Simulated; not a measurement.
# Zn2F4, a composed functional: a self-consistent calculation at fixed positions

Program: an electronic-structure code (development build), plane waves with its own PAW datasets. The cell is a known structure type with other elements put in, then strained and with its atoms displaced. It was generated, and needn't be a real material.

## Input

Lengths are in Å, energies in eV and positions fractional. Keys for the starting density, mixing and convergence are left out.

```yaml
crystal:
  lattice:
    - [4.583933, -0.002292, 0.005175]
    - [-0.002292, 4.583206, -0.007297]
    - [0.003415, -0.004815, 3.028764]
  atoms:
    - { symbol: Zn, position: [0.975687, 0.976015, 0.996479] }
    - { symbol: Zn, position: [0.517983, 0.539237, 0.564264] }
    - { symbol: F, position: [0.298373, 0.315617, 0.047686] }
    - { symbol: F, position: [0.189064, 0.799404, 0.438285] }
    - { symbol: F, position: [0.707226, 0.703505, 0.048717] }
    - { symbol: F, position: [0.817115, 0.141899, 0.535197] }
kpoints:
  mp_grid: { grid: [4, 4, 6], shift: [0.0, 0.0, 0.5] }
magnetization:
  spin_polarized: false
scf:
  occupations: { method: methfessel_paxton, width: 0.0799 }
  lower_state_search: "off"
hamiltonian:
  pseudopotentials: { kind: paw }
  xc: { exchange: r2scan, correlation: pbe }
basis:
  ecutwfc: 500
```

## Result

- Free energy: -9891.8354 eV per cell, -1648.6392 eV per atom (its zero depends on the PAW datasets)
- Energy extrapolated to zero smearing: -9891.8354 eV per cell
- Valence electrons: 52
- k-points at the start of the run: 48
- Spin: not polarised

Electrons near each atom are the smooth valence density's integral over a sphere (radii in Å: Zn 1.40, F 0.96). The spheres may overlap, only waves up to 11 Å⁻¹ are summed, and the values aren't ionic charges.

| Atom | Electrons |
|---|---|
| Zn 1 | 12.90 |
| Zn 2 | 11.76 |
| F 3 | 6.77 |
| F 4 | 6.84 |
| F 5 | 6.90 |
| F 6 | 6.87 |

Long-wave Fourier components of the smooth valence density, as its integral over the cell times exp(-iG·r), in electrons:

| h k l | d, Å | Re | Im |
|---|---|---|---|
| 1 0 0 | 4.584 | 1.37 | 2.49 |
| 0 1 0 | 4.583 | 1.79 | 5.19 |
| 1 -1 0 | 3.243 | 21.7 | 3.12 |
| 1 1 0 | 3.240 | 18.5 | 2.18 |
| 0 0 1 | 3.029 | 0.73 | -0.70 |
| 0 1 -1 | 2.531 | 4.70 | 0.63 |
| 1 0 1 | 2.530 | 5.11 | -1.97 |
| 1 0 -1 | 2.524 | 11.2 | 2.49 |
| 0 1 1 | 2.523 | 8.64 | -2.60 |
| 2 0 0 | 2.292 | -0.13 | 1.07 |
| 0 2 0 | 2.292 | 1.63 | -2.27 |
| 1 -1 1 | 2.218 | 12.1 | -0.61 |
| 1 1 -1 | 2.213 | -15.4 | -0.61 |
| 1 1 1 | 2.212 | -13.5 | 7.68 |

This state isn't known to be the ground state.
